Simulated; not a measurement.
# Rh4Sb4, a composed functional: a self-consistent calculation at fixed positions

Program: an electronic-structure code (development build), plane waves with its own PAW datasets. The cell is strained, with displaced atoms. It was generated, and needn't be a real material.

## Input

Lengths are in Å, energies in eV and positions fractional. Keys for the starting density, mixing and convergence are left out.

```yaml
crystal:
  lattice:
    - [6.092318, 0.043233, 0.004347]
    - [0.02796, 4.06164, 0.010932]
    - [0.004604, 0.0179, 6.38562]
  atoms:
    - { symbol: Rh, position: [0.979282, 0.21966, 0.237095] }
    - { symbol: Rh, position: [0.573531, 0.724332, 0.694923] }
    - { symbol: Rh, position: [0.494606, 0.253021, 0.310246] }
    - { symbol: Rh, position: [0.004347, 0.646024, 0.875308] }
    - { symbol: Sb, position: [0.186734, 0.241177, 0.507256] }
    - { symbol: Sb, position: [0.347033, 0.600666, 0.09403] }
    - { symbol: Sb, position: [0.63321, 0.232672, 0.929867] }
    - { symbol: Sb, position: [0.802918, 0.743558, 0.397105] }
kpoints:
  mp_grid: { grid: [2, 3, 2], shift: [0, 0, 0] }
magnetization:
  spin_polarized: false
scf:
  occupations: { method: methfessel_paxton, width: 0.0377 }
hamiltonian:
  pseudopotentials: { kind: paw }
  xc: { exchange: pbe, correlation: pbe, exx: { coeff: 0.422 } }
basis:
  ecutwfc: 420
```

## Result

The hybrid ran on the mesh above. Its free energy and density were then corrected to a 3×5×3 mesh, by adding the change that a PBE run showed between the two meshes.

- Free energy: -51580.4236 eV per cell, -6447.5530 eV per atom (its zero depends on the PAW datasets)
- Valence electrons: 128
- k-points at the start of the run: 8
- Spin: not polarised

Electrons near each atom are the smooth valence density's integral over a sphere (radii in Å: Rh 1.40, Sb 1.40). The spheres may overlap, only waves up to 11 Å⁻¹ are summed, and the values aren't ionic charges.

| Atom | Electrons |
|---|---|
| Rh 1 | 16.91 |
| Rh 2 | 16.52 |
| Rh 3 | 17.07 |
| Rh 4 | 16.13 |
| Sb 5 | 13.65 |
| Sb 6 | 13.67 |
| Sb 7 | 13.37 |
| Sb 8 | 13.36 |

Long-wave Fourier components of the smooth valence density, as its integral over the cell times exp(-iG·r), in electrons:

| h k l | d, Å | Re | Im |
|---|---|---|---|
| 0 0 1 | 6.386 | 0.46 | -13.1 |
| 1 0 0 | 6.092 | -5.25 | 7.09 |
| 1 0 1 | 4.411 | -5.65 | -4.60 |
| 1 0 -1 | 4.405 | 6.37 | 4.02 |
| 0 1 0 | 4.061 | -15.3 | -7.12 |
| 0 1 1 | 3.435 | -36.9 | 0.38 |
| 0 1 -1 | 3.418 | 16.7 | 8.01 |
| 1 1 0 | 3.401 | -9.29 | 7.78 |
| 1 -1 0 | 3.358 | 10.9 | 4.17 |
| 0 0 2 | 3.193 | -7.01 | 16.8 |
| 2 0 0 | 3.046 | 21.6 | -7.08 |
| 1 1 1 | 3.009 | 27.8 | 6.92 |
| 1 1 -1 | 2.995 | 20.0 | 23.3 |
| 1 -1 -1 | 2.976 | -31.9 | 5.76 |

This state isn't known to be the ground state.
